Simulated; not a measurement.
# Tm2, BLYP: a self-consistent calculation at fixed positions

Program: an electronic-structure code (development build), plane waves with its own PAW datasets. The cell is a known structure type with other elements put in, at an estimated volume. It was generated, and needn't be a real material.

## Input

Lengths are in Å, energies in eV and positions fractional. Keys for the starting density, mixing and convergence are left out.

```yaml
crystal:
  lattice:
    - [1.747305, 3.02642, 0.0]
    - [-1.747305, 3.02642, 0.0]
    - [0.0, 0.0, 5.49698]
  atoms:
    - { symbol: Tm, position: [0.33333, 0.33334, 0.25] }
    - { symbol: Tm, position: [0.66666, 0.66667, 0.75] }
kpoints:
  mp_grid: { grid: [6, 6, 4], shift: [0.0, 0.0, 0.0] }
magnetization:
  spin_polarized: false
scf:
  occupations: { method: fermi_dirac }
  lower_state_search: "off"
hamiltonian:
  pseudopotentials: { kind: paw }
  xc: blyp
basis:
  ecutwfc: 420
```

## Result

- Free energy: -25868.6862 eV per cell, -12934.3431 eV per atom (its zero depends on the PAW datasets)
- Energy extrapolated to zero smearing: -25868.3455 eV per cell
- Valence electrons: 46
- k-points at the start of the run: 21
- Spin: not polarised

Electrons near each atom are the smooth valence density's integral over a sphere (radii in Å: Tm 1.40). The spheres may overlap, only waves up to 11 Å⁻¹ are summed, and the values aren't ionic charges.

| Atom | Electrons |
|---|---|
| Tm 1 | 20.95 |
| Tm 2 | 20.95 |

Long-wave Fourier components of the smooth valence density, as its integral over the cell times exp(-iG·r), in electrons:

| h k l | d, Å | Re | Im |
|---|---|---|---|
| 0 1 0 | 3.026 | -15.8 | 0.00 |
| 1 0 0 | 3.026 | -15.8 | 0.00 |
| 1 1 0 | 3.026 | -15.8 | 0.00 |
| 0 0 2 | 2.748 | -29.9 | 0.00 |
| 0 1 1 | 2.651 | -25.3 | 0.00 |
| 0 1 -1 | 2.651 | 25.3 | 0.00 |
| 1 0 1 | 2.651 | -25.3 | 0.00 |
| 1 0 -1 | 2.651 | 25.3 | 0.00 |
| 1 1 1 | 2.651 | 25.3 | 0.00 |
| 1 1 -1 | 2.651 | -25.3 | 0.00 |
| 0 1 2 | 2.035 | 11.9 | 0.00 |
| 0 1 -2 | 2.035 | 11.9 | 0.00 |
| 1 0 2 | 2.035 | 11.9 | 0.00 |
| 1 0 -2 | 2.035 | 11.9 | 0.00 |

This state isn't known to be the ground state.
